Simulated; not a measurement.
# Cl2Br2H2, a composed functional: a self-consistent calculation at fixed positions

Program: an electronic-structure code (development build), plane waves with its own PAW datasets. The cell is a known structure type with other elements put in, at an estimated volume. It was generated, and needn't be a real material.

## Input

Lengths are in Å, energies in eV and positions fractional. Keys for the starting density, mixing and convergence are left out.

```yaml
crystal:
  lattice:
    - [4.325586, 0.0, 0.0]
    - [0.0, 4.325586, 0.0]
    - [0.0, 0.0, 7.125305]
  atoms:
    - { symbol: Cl, position: [0.25, 0.25, 0.6526] }
    - { symbol: Cl, position: [0.75, 0.75, 0.3474] }
    - { symbol: Br, position: [0.25, 0.25, 0.2091] }
    - { symbol: Br, position: [0.75, 0.75, 0.7909] }
    - { symbol: H, position: [0.75, 0.25, 0.0] }
    - { symbol: H, position: [0.25, 0.75, 0.0] }
kpoints:
  mp_grid: { grid: [4, 4, 3], shift: [0.0, 0.0, 0.5] }
magnetization:
  spin_polarized: false
scf:
  occupations: { method: fermi_dirac }
  lower_state_search: "off"
hamiltonian:
  pseudopotentials: { kind: paw }
  xc: { exchange: pbe, correlation: pbe }
basis:
  ecutwfc: 420
```

## Result

- Free energy: -7751.4653 eV per cell, -1291.9109 eV per atom (its zero depends on the PAW datasets)
- Energy extrapolated to zero smearing: -7751.3264 eV per cell
- Valence electrons: 30
- k-points at the start of the run: 12
- Spin: not polarised

Electrons near each atom are the smooth valence density's integral over a sphere (radii in Å: Cl 1.28, Br 1.40, H 0.66). The spheres may overlap, only waves up to 11 Å⁻¹ are summed, and the values aren't ionic charges.

| Atom | Electrons |
|---|---|
| Cl 1 | 5.95 |
| Cl 2 | 5.95 |
| Br 3 | 5.68 |
| Br 4 | 5.68 |
| H 5 | 0.37 |
| H 6 | 0.37 |

Long-wave Fourier components of the smooth valence density, as its integral over the cell times exp(-iG·r), in electrons:

| h k l | d, Å | Re | Im |
|---|---|---|---|
| 0 0 1 | 7.125 | -2.41 | 0.00 |
| 0 1 1 | 3.698 | -0.02 | 0.00 |
| 0 1 -1 | 3.698 | 0.02 | 0.00 |
| 1 0 1 | 3.698 | -0.02 | 0.00 |
| 1 0 -1 | 3.698 | 0.02 | 0.00 |
| 0 0 2 | 3.563 | -7.86 | 0.00 |
| 1 1 0 | 3.059 | -11.8 | 0.00 |
| 1 -1 0 | 3.059 | 11.8 | 0.00 |
| 1 1 1 | 2.811 | 3.22 | 0.00 |
| 1 1 -1 | 2.811 | 3.22 | 0.00 |
| 1 -1 1 | 2.811 | -3.22 | 0.00 |
| 1 -1 -1 | 2.811 | -3.22 | 0.00 |
| 0 1 2 | 2.750 | -7.89 | 0.00 |
| 0 1 -2 | 2.750 | 7.89 | 0.00 |

This state isn't known to be the ground state.
